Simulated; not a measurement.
# Si15C16, r2SCAN: a self-consistent calculation at fixed positions

Program: an electronic-structure code (development build), plane waves with its own PAW datasets. The cell is a crystal's, with a point defect. It was generated, and needn't be a real material. It carries a charge of -2 e.

## Input

Lengths are in Å, energies in eV and positions fractional. Keys for the starting density, mixing and convergence are left out.

```yaml
crystal:
  lattice:
    - [6.13793118, 0.0, 0.0]
    - [-3.06896559, 5.31560433, 0.0]
    - [0.0, 0.0, 9.91275885]
  atoms:
    - { symbol: Si, position: [0.166666667, 0.833333333, 0.5] }
    - { symbol: Si, position: [0.166666667, 0.333333333, 0.0] }
    - { symbol: Si, position: [0.166666667, 0.333333333, 0.5] }
    - { symbol: Si, position: [0.666666667, 0.833333333, 0.0] }
    - { symbol: Si, position: [0.666666667, 0.833333333, 0.5] }
    - { symbol: Si, position: [0.666666667, 0.333333333, 0.0] }
    - { symbol: Si, position: [0.666666667, 0.333333333, 0.5] }
    - { symbol: Si, position: [0.333333333, 0.666666667, 0.25] }
    - { symbol: Si, position: [0.333333333, 0.666666667, 0.75] }
    - { symbol: Si, position: [0.333333333, 0.166666667, 0.25] }
    - { symbol: Si, position: [0.333333333, 0.166666667, 0.75] }
    - { symbol: Si, position: [0.833333333, 0.666666667, 0.25] }
    - { symbol: Si, position: [0.833333333, 0.666666667, 0.75] }
    - { symbol: Si, position: [0.833333333, 0.166666667, 0.25] }
    - { symbol: Si, position: [0.833333333, 0.166666667, 0.75] }
    - { symbol: C, position: [0.166666667, 0.833333333, 0.1895], spin: 0.5 }
    - { symbol: C, position: [0.166666667, 0.833333333, 0.6895] }
    - { symbol: C, position: [0.166666667, 0.333333333, 0.1895] }
    - { symbol: C, position: [0.166666667, 0.333333333, 0.6895] }
    - { symbol: C, position: [0.666666667, 0.833333333, 0.1895] }
    - { symbol: C, position: [0.666666667, 0.833333333, 0.6895] }
    - { symbol: C, position: [0.666666667, 0.333333333, 0.1895] }
    - { symbol: C, position: [0.666666667, 0.333333333, 0.6895] }
    - { symbol: C, position: [0.333333333, 0.666666667, 0.4395] }
    - { symbol: C, position: [0.333333333, 0.666666667, 0.9395], spin: 0.5 }
    - { symbol: C, position: [0.333333333, 0.166666667, 0.4395] }
    - { symbol: C, position: [0.333333333, 0.166666667, 0.9395], spin: 0.5 }
    - { symbol: C, position: [0.833333333, 0.666666667, 0.4395] }
    - { symbol: C, position: [0.833333333, 0.666666667, 0.9395], spin: 0.5 }
    - { symbol: C, position: [0.833333333, 0.166666667, 0.4395] }
    - { symbol: C, position: [0.833333333, 0.166666667, 0.9395] }
kpoints:
  mp_grid: { grid: [4, 4, 2], shift: [0.0, 0.0, 0.0] }
magnetization:
  spin_polarized: true
scf:
  occupations: { method: gaussian, width: 0.02 }
hamiltonian:
  pseudopotentials: { kind: paw }
  xc: r2scan
basis:
  ecutwfc: 500
total_charge: -2
```

## Result

- Free energy: -13593.7174 eV per cell, -438.5070 eV per atom (its zero depends on the PAW datasets)
- Energy extrapolated to zero smearing: -13593.7174 eV per cell
- Valence electrons: 126
- k-points at the start of the run: 8
- Spin: collinear
- Total spin moment of the cell: about 2.0 μB

Electrons near each atom are the smooth valence density's integral over a sphere (radii in Å: Si 1.40, C 1.06). The spheres may overlap, only waves up to 11 Å⁻¹ are summed, and the values aren't ionic charges. The spin moments are the program's own, from other spheres that don't overlap.

| Atom | Electrons | Spin moment, μB |
|---|---|---|
| Si 1 | 4.68 | 0.00 |
| Si 2 | 4.66 | 0.00 |
| Si 3 | 4.69 | 0.00 |
| Si 4 | 4.66 | 0.00 |
| Si 5 | 4.69 | 0.00 |
| Si 6 | 4.66 | 0.00 |
| Si 7 | 4.69 | 0.00 |
| Si 8 | 4.68 | 0.00 |
| Si 9 | 4.66 | 0.00 |
| Si 10 | 4.68 | 0.00 |
| Si 11 | 4.66 | 0.00 |
| Si 12 | 4.68 | 0.00 |
| Si 13 | 4.66 | 0.00 |
| Si 14 | 4.67 | 0.00 |
| Si 15 | 4.67 | 0.00 |
| C 16 | 4.09 | 0.16 |
| C 17 | 4.36 | 0.01 |
| C 18 | 4.37 | 0.00 |
| C 19 | 4.37 | 0.01 |
| C 20 | 4.37 | 0.00 |
| C 21 | 4.37 | 0.01 |
| C 22 | 4.37 | 0.00 |
| C 23 | 4.37 | 0.01 |
| C 24 | 4.37 | 0.01 |
| C 25 | 4.05 | 0.34 |
| C 26 | 4.37 | 0.01 |
| C 27 | 4.05 | 0.34 |
| C 28 | 4.37 | 0.01 |
| C 29 | 4.05 | 0.34 |
| C 30 | 4.37 | 0.00 |
| C 31 | 4.37 | 0.01 |

Long-wave Fourier components of the smooth valence density, as the integral over the cell of the density times exp(-iG·r), in electrons:

| h k l | d, Å | Re | Im |
|---|---|---|---|
| 0 0 1 | 9.913 | -3.29 | -0.03 |
| 0 1 0 | 5.316 | -1.26 | -2.07 |
| 1 0 0 | 5.316 | -1.26 | 2.07 |
| 1 -1 0 | 5.316 | 1.26 | 2.07 |
| 0 0 2 | 4.956 | -2.32 | 0.02 |
| 0 1 1 | 4.685 | -1.06 | -1.96 |
| 0 1 -1 | 4.685 | -1.18 | -1.82 |
| 1 0 1 | 4.685 | -1.18 | 1.82 |
| 1 0 -1 | 4.685 | -1.06 | 1.96 |
| 1 -1 1 | 4.685 | 1.06 | 1.96 |
| 1 -1 -1 | 4.685 | 1.18 | 1.82 |
| 0 1 2 | 3.625 | -0.76 | -1.43 |
| 0 1 -2 | 3.625 | -0.82 | -1.30 |
| 1 0 2 | 3.625 | -0.82 | 1.30 |

This state isn't known to be the ground state.
